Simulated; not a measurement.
# Mg2Pd2, PBE: a self-consistent calculation at fixed positions

Program: an electronic-structure code (development build), plane waves with its own PAW datasets. The cell is a known structure type with other elements put in, at an estimated volume. It was generated, and needn't be a real material.

## Input

Lengths are in Å, energies in eV and positions fractional. Keys for the starting density, mixing and convergence are left out.

```yaml
crystal:
  lattice:
    - [0.0, 4.63804672, 4.63804672]
    - [2.31902336, 0.0, 2.31902336]
    - [2.31902336, 2.31902336, 0.0]
  atoms:
    - { symbol: Mg, position: [0.0, 0.0, 0.0] }
    - { symbol: Mg, position: [0.5, 0.0, 0.0] }
    - { symbol: Pd, position: [0.25, 0.5, 0.5] }
    - { symbol: Pd, position: [0.75, 0.5, 0.5] }
kpoints:
  mp_grid: { grid: [4, 7, 7], shift: [0.0, 0.0, 0.0] }
magnetization:
  spin_polarized: true
  magnetic_field: -12.08
scf:
  occupations: { method: fermi_dirac }
hamiltonian:
  pseudopotentials: { kind: paw }
  xc: pbe
basis:
  ecutwfc: 420
```

## Result

- Free energy: -17790.9823 eV per cell, -4447.7456 eV per atom (its zero depends on the PAW datasets)
- Energy extrapolated to zero smearing: -17790.9644 eV per cell
- Valence electrons: 56
- k-points at the start of the run: 60
- Spin: collinear, with every site's spin moment under 0.01 μB

Electrons near each atom are the smooth valence density's integral over a sphere (radii in Å: Mg 1.40, Pd 1.40). The spheres may overlap, only waves up to 11 Å⁻¹ are summed, and the values aren't ionic charges.

| Atom | Electrons |
|---|---|
| Mg 1 | 10.29 |
| Mg 2 | 10.29 |
| Pd 3 | 17.76 |
| Pd 4 | 17.76 |

Long-wave Fourier components of the smooth valence density, as its integral over the cell times exp(-iG·r), in electrons:

| h k l | d, Å | Re | Im |
|---|---|---|---|
| 0 0 1 | 2.678 | -7.67 | 0.00 |
| 0 1 0 | 2.678 | -7.67 | 0.00 |
| 2 0 0 | 2.678 | -7.67 | 0.00 |
| 2 1 1 | 2.678 | -7.68 | 0.00 |
| 0 1 1 | 2.319 | 30.6 | 0.00 |
| 2 0 1 | 2.319 | 30.6 | 0.00 |
| 2 1 0 | 2.319 | 30.6 | 0.00 |
| 0 1 -1 | 1.640 | 20.3 | 0.00 |
| 2 0 -1 | 1.640 | 20.3 | 0.00 |
| 2 1 2 | 1.640 | 20.3 | 0.00 |
| 2 2 1 | 1.640 | 20.3 | 0.00 |
| 2 -1 0 | 1.640 | 20.3 | 0.00 |
| 4 1 1 | 1.640 | 20.3 | 0.00 |
| 0 1 2 | 1.398 | 1.47 | 0.00 |

This state isn't known to be the ground state.
